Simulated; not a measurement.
# Cl4Be2, PBE: a self-consistent calculation at fixed positions

Program: an electronic-structure code (development build), plane waves with its own PAW datasets. The cell is disordered. It was generated, and needn't be a real material.

## Input

Lengths are in Å, energies in eV and positions fractional. Keys for the starting density, mixing and convergence are left out.

```yaml
crystal:
  lattice:
    - [5.159468, -0.015176, 0.529272]
    - [-1.129179, 5.935658, 0.096493]
    - [0.698171, 1.214884, 4.861867]
  atoms:
    - { symbol: Cl, position: [0.904083, 0.536968, 0.131018] }
    - { symbol: Cl, position: [0.684553, 0.02583, 0.390506] }
    - { symbol: Cl, position: [0.355906, 0.60281, 0.331236] }
    - { symbol: Cl, position: [0.551759, 0.513382, 0.7918] }
    - { symbol: Be, position: [0.074153, 0.130707, 0.67546] }
    - { symbol: Be, position: [0.253342, 0.048896, 0.143908] }
kpoints:
  mp_grid: { grid: [4, 3, 4], shift: [0.0, 0.0, 0.0] }
magnetization:
  spin_polarized: false
scf:
  occupations: { method: fermi_dirac }
  lower_state_search: "off"
hamiltonian:
  pseudopotentials: { kind: paw }
  xc: pbe
basis:
  ecutwfc: 420
```

## Result

- Free energy: -4499.1743 eV per cell, -749.8624 eV per atom (its zero depends on the PAW datasets)
- Energy extrapolated to zero smearing: -4499.1116 eV per cell
- Valence electrons: 32
- k-points at the start of the run: 26
- Spin: not polarised

Electrons near each atom are the smooth valence density's integral over a sphere (radii in Å: Cl 1.28, Be 1.31). The spheres may overlap, only waves up to 11 Å⁻¹ are summed, and the values aren't ionic charges.

| Atom | Electrons |
|---|---|
| Cl 1 | 5.99 |
| Cl 2 | 6.05 |
| Cl 3 | 6.00 |
| Cl 4 | 5.99 |
| Be 5 | 0.94 |
| Be 6 | 0.92 |

Long-wave Fourier components of the smooth valence density, as its integral over the cell times exp(-iG·r), in electrons:

| h k l | d, Å | Re | Im |
|---|---|---|---|
| 0 1 0 | 5.695 | -8.44 | 3.18 |
| 1 0 0 | 4.877 | -5.21 | 4.05 |
| 0 0 1 | 4.719 | -1.53 | -6.57 |
| 1 -1 0 | 4.279 | -0.12 | 3.66 |
| 0 1 1 | 4.274 | -3.42 | -0.85 |
| 1 0 1 | 4.022 | 4.09 | -2.64 |
| 1 1 1 | 3.335 | 1.08 | -1.23 |
| 1 1 0 | 3.313 | 2.72 | 1.04 |
| 1 -1 1 | 3.238 | 4.68 | 0.20 |
| 0 1 -1 | 3.215 | -6.86 | 0.85 |
| 1 -1 -1 | 3.106 | -2.94 | -12.9 |
| 1 0 -1 | 2.987 | 3.02 | 2.56 |
| 0 2 0 | 2.848 | 10.0 | -6.45 |
| 0 2 1 | 2.814 | -3.60 | -0.62 |

This state isn't known to be the ground state.
